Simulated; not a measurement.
# N2H8F2C4, PBE: a self-consistent calculation at fixed positions

Program: an electronic-structure code (development build), plane waves with its own PAW datasets. The cell is a known structure type with other elements put in, then strained and with its atoms displaced. It was generated, and needn't be a real material.

## Input

Lengths are in Å, energies in eV and positions fractional. Keys for the starting density, mixing and convergence are left out.

```yaml
crystal:
  lattice:
    - [5.862735, -0.007266, 0.019348]
    - [-0.007266, 5.879993, 0.006172]
    - [0.011513, 0.003672, 3.506968]
  atoms:
    - { symbol: "N", position: [0.010919, 0.998732, 0.495824] }
    - { symbol: "N", position: [0.514506, 0.504569, 0.471824] }
    - { symbol: H, position: [0.035763, 0.143824, 0.285288] }
    - { symbol: H, position: [0.091223, 0.939306, 0.65379] }
    - { symbol: H, position: [0.955191, 0.889543, 0.323902] }
    - { symbol: H, position: [0.890961, 0.032627, 0.686726] }
    - { symbol: H, position: [0.539569, 0.392096, 0.690741] }
    - { symbol: H, position: [0.619959, 0.537945, 0.315911] }
    - { symbol: H, position: [0.468732, 0.623317, 0.65367] }
    - { symbol: H, position: [0.399331, 0.454319, 0.347795] }
    - { symbol: F, position: [0.01164, 0.503101, 0.873601] }
    - { symbol: F, position: [0.494619, 0.004377, 0.09105] }
    - { symbol: C, position: [0.362291, 0.867615, 0.877133] }
    - { symbol: C, position: [0.841661, 0.651625, 0.11677] }
    - { symbol: C, position: [0.634821, 0.126445, 0.89326] }
    - { symbol: C, position: [0.134488, 0.346616, 0.080175] }
kpoints:
  mp_grid: { grid: [3, 3, 5], shift: [0.0, 0.5, 0.5] }
magnetization:
  spin_polarized: false
scf:
  occupations: { method: fermi_dirac }
  lower_state_search: "off"
hamiltonian:
  pseudopotentials: { kind: paw }
  xc: pbe
basis:
  ecutwfc: 420
```

## Result

- Free energy: -3485.0905 eV per cell, -217.8182 eV per atom (its zero depends on the PAW datasets)
- Energy extrapolated to zero smearing: -3484.9750 eV per cell
- Valence electrons: 48
- k-points at the start of the run: 23
- Spin: not polarised

Electrons near each atom are the smooth valence density's integral over a sphere (radii in Å: N 1.02, H 0.66, F 0.96, C 1.06). The spheres may overlap, only waves up to 11 Å⁻¹ are summed, and the values aren't ionic charges.

| Atom | Electrons |
|---|---|
| N 1 | 5.96 |
| N 2 | 6.09 |
| H 3 | 0.82 |
| H 4 | 1.48 |
| H 5 | 1.14 |
| H 6 | 1.04 |
| H 7 | 0.95 |
| H 8 | 1.39 |
| H 9 | 1.04 |
| H 10 | 1.34 |
| F 11 | 6.85 |
| F 12 | 7.09 |
| C 13 | 3.99 |
| C 14 | 3.43 |
| C 15 | 4.25 |
| C 16 | 3.90 |

Long-wave Fourier components of the smooth valence density, as its integral over the cell times exp(-iG·r), in electrons:

| h k l | d, Å | Re | Im |
|---|---|---|---|
| 0 1 0 | 5.880 | 0.65 | 0.21 |
| 1 0 0 | 5.863 | -0.23 | -0.06 |
| 1 -1 0 | 4.157 | -3.40 | -0.41 |
| 1 1 0 | 4.146 | -4.65 | -0.69 |
| 0 0 1 | 3.507 | 6.60 | 0.66 |
| 1 0 1 | 3.018 | 0.14 | 2.64 |
| 0 1 1 | 3.015 | 0.78 | -2.70 |
| 0 1 -1 | 3.009 | 1.18 | 1.23 |
| 1 0 -1 | 3.001 | -1.35 | -3.53 |
| 0 2 0 | 2.940 | 17.1 | -0.43 |
| 2 0 0 | 2.931 | 17.5 | -1.63 |
| 1 1 1 | 2.686 | -18.4 | 2.40 |
| 1 -1 1 | 2.685 | -17.5 | -4.67 |
| 1 -1 -1 | 2.676 | -16.2 | 6.22 |

This state isn't known to be the ground state.
